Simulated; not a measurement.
# IrY, PBE with spin-orbit coupling: a self-consistent calculation at fixed positions

Program: an electronic-structure code (development build), plane waves with its own PAW datasets. The cell matches entry 1523282 of the Crystallography Open Database, at 1.028 times its volume per atom.

## Input

Lengths are in Å, energies in eV and positions fractional. Keys for the starting density, mixing and convergence are left out.

```yaml
crystal:
  lattice:
    - [3.431843, 0.0, 0.0]
    - [0.0, 3.431843, 0.0]
    - [0.0, 0.0, 3.431843]
  atoms:
    - { symbol: Ir, position: [0.0, 0.0, 0.0] }
    - { symbol: "Y", position: [0.5, 0.5, 0.5] }
kpoints:
  mp_grid: { grid: [5, 5, 5], shift: [0.0, 0.0, 0.0] }
magnetization:
  noncollinear: true
  spin_orbit: true
scf:
  occupations: { method: cold, width: 0.0641 }
hamiltonian:
  pseudopotentials: { kind: paw_fr }
  xc: pbe
basis:
  ecutwfc: 420
```

## Result

- Free energy: -15818.2569 eV per cell, -7909.1284 eV per atom (its zero depends on the PAW datasets)
- Energy extrapolated to zero smearing: -15818.2569 eV per cell
- Valence electrons: 28
- k-points at the start of the run: 10
- Spin: spinor wavefunctions, with every site's spin moment under 0.01 μB

Electrons near each atom are the smooth valence density's integral over a sphere (radii in Å: Ir 1.40, Y 1.40). The spheres may overlap, only waves up to 11 Å⁻¹ are summed, and the values aren't ionic charges.

| Atom | Electrons |
|---|---|
| Ir 1 | 15.89 |
| Y 2 | 9.03 |

Long-wave Fourier components of the smooth valence density, as its integral over the cell times exp(-iG·r), in electrons:

| h k l | d, Å | Re | Im |
|---|---|---|---|
| 0 0 1 | 3.432 | 5.17 | 0.00 |
| 0 1 0 | 3.432 | 5.17 | 0.00 |
| 1 0 0 | 3.432 | 5.17 | 0.00 |
| 0 1 1 | 2.427 | 11.7 | 0.00 |
| 0 1 -1 | 2.427 | 11.7 | 0.00 |
| 1 0 1 | 2.427 | 11.7 | 0.00 |
| 1 0 -1 | 2.427 | 11.7 | 0.00 |
| 1 1 0 | 2.427 | 11.7 | 0.00 |
| 1 -1 0 | 2.427 | 11.7 | 0.00 |
| 1 1 1 | 1.981 | 2.70 | 0.00 |
| 1 1 -1 | 1.981 | 2.70 | 0.00 |
| 1 -1 1 | 1.981 | 2.70 | 0.00 |
| 1 -1 -1 | 1.981 | 2.70 | 0.00 |
| 0 0 2 | 1.716 | 6.02 | 0.00 |

This state isn't known to be the ground state.
